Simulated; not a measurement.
# Rh5B4Eu2, PBE: a self-consistent calculation at fixed positions

Program: an electronic-structure code (development build), plane waves with its own PAW datasets. The cell matches entry 1511735 of the Crystallography Open Database, at 0.980 times its volume per atom.

## Input

Lengths are in Å, energies in eV and positions fractional. Keys for the starting density, mixing and convergence are left out.

```yaml
crystal:
  lattice:
    - [-5.45451, 0.0, 0.0]
    - [2.727255, 0.0, 5.580146]
    - [2.727255, 4.923162, 0.0]
  atoms:
    - { symbol: Rh, position: [0.5, 0.0, 0.0] }
    - { symbol: B, position: [0.468, 0.26, 0.676] }
    - { symbol: B, position: [0.792, 0.26, 0.324] }
    - { symbol: B, position: [0.532, 0.74, 0.324] }
    - { symbol: B, position: [0.208, 0.74, 0.676] }
    - { symbol: Rh, position: [0.25, 0.5, 0.5] }
    - { symbol: Rh, position: [0.75, 0.5, 0.5] }
    - { symbol: Eu, position: [0.14271, 0.28542, 0.0] }
    - { symbol: Eu, position: [0.85729, 0.71458, 0.0] }
    - { symbol: Rh, position: [0.0, 0.0, 0.5] }
    - { symbol: Rh, position: [0.5, 0.0, 0.5] }
kpoints:
  mp_grid: { grid: [4, 3, 4], shift: [0.0, 0.0, 0.5] }
magnetization:
  spin_polarized: false
scf:
  occupations: { method: fermi_dirac, width: 0.0639 }
  lower_state_search: "off"
hamiltonian:
  pseudopotentials: { kind: paw }
  xc: pbe
basis:
  ecutwfc: 420
```

## Result

- Free energy: -50164.8771 eV per cell, -4560.4434 eV per atom (its zero depends on the PAW datasets)
- Energy extrapolated to zero smearing: -50164.4703 eV per cell
- Valence electrons: 131
- k-points at the start of the run: 16
- Spin: not polarised

Electrons near each atom are the smooth valence density's integral over a sphere (radii in Å: Rh 1.40, B 1.15, Eu 1.40). The spheres may overlap, only waves up to 11 Å⁻¹ are summed, and the values aren't ionic charges.

| Atom | Electrons |
|---|---|
| Rh 1 | 16.64 |
| B 2 | 3.11 |
| B 3 | 3.11 |
| B 4 | 3.11 |
| B 5 | 3.11 |
| Rh 6 | 16.85 |
| Rh 7 | 16.85 |
| Eu 8 | 14.81 |
| Eu 9 | 14.81 |
| Rh 10 | 16.68 |
| Rh 11 | 16.68 |

Long-wave Fourier components of the smooth valence density, as its integral over the cell times exp(-iG·r), in electrons:

| h k l | d, Å | Re | Im |
|---|---|---|---|
| 0 1 0 | 5.580 | 8.00 | 0.00 |
| 0 0 1 | 4.923 | -19.9 | 0.00 |
| 1 0 0 | 4.387 | -0.83 | 0.00 |
| 1 0 -1 | 4.387 | -0.83 | 0.00 |
| 1 -1 0 | 4.387 | -0.83 | 0.00 |
| 1 -1 -1 | 4.387 | -0.83 | 0.00 |
| 0 1 1 | 3.692 | 7.63 | 0.00 |
| 0 1 -1 | 3.692 | 7.63 | 0.00 |
| 1 1 0 | 2.934 | -25.3 | 0.00 |
| 1 1 -1 | 2.934 | -25.3 | 0.00 |
| 1 -2 0 | 2.934 | -25.3 | 0.00 |
| 1 -2 -1 | 2.934 | -25.3 | 0.00 |
| 0 2 0 | 2.790 | 29.0 | 0.00 |
| 2 -1 -1 | 2.727 | -7.39 | 0.00 |

This state isn't known to be the ground state.
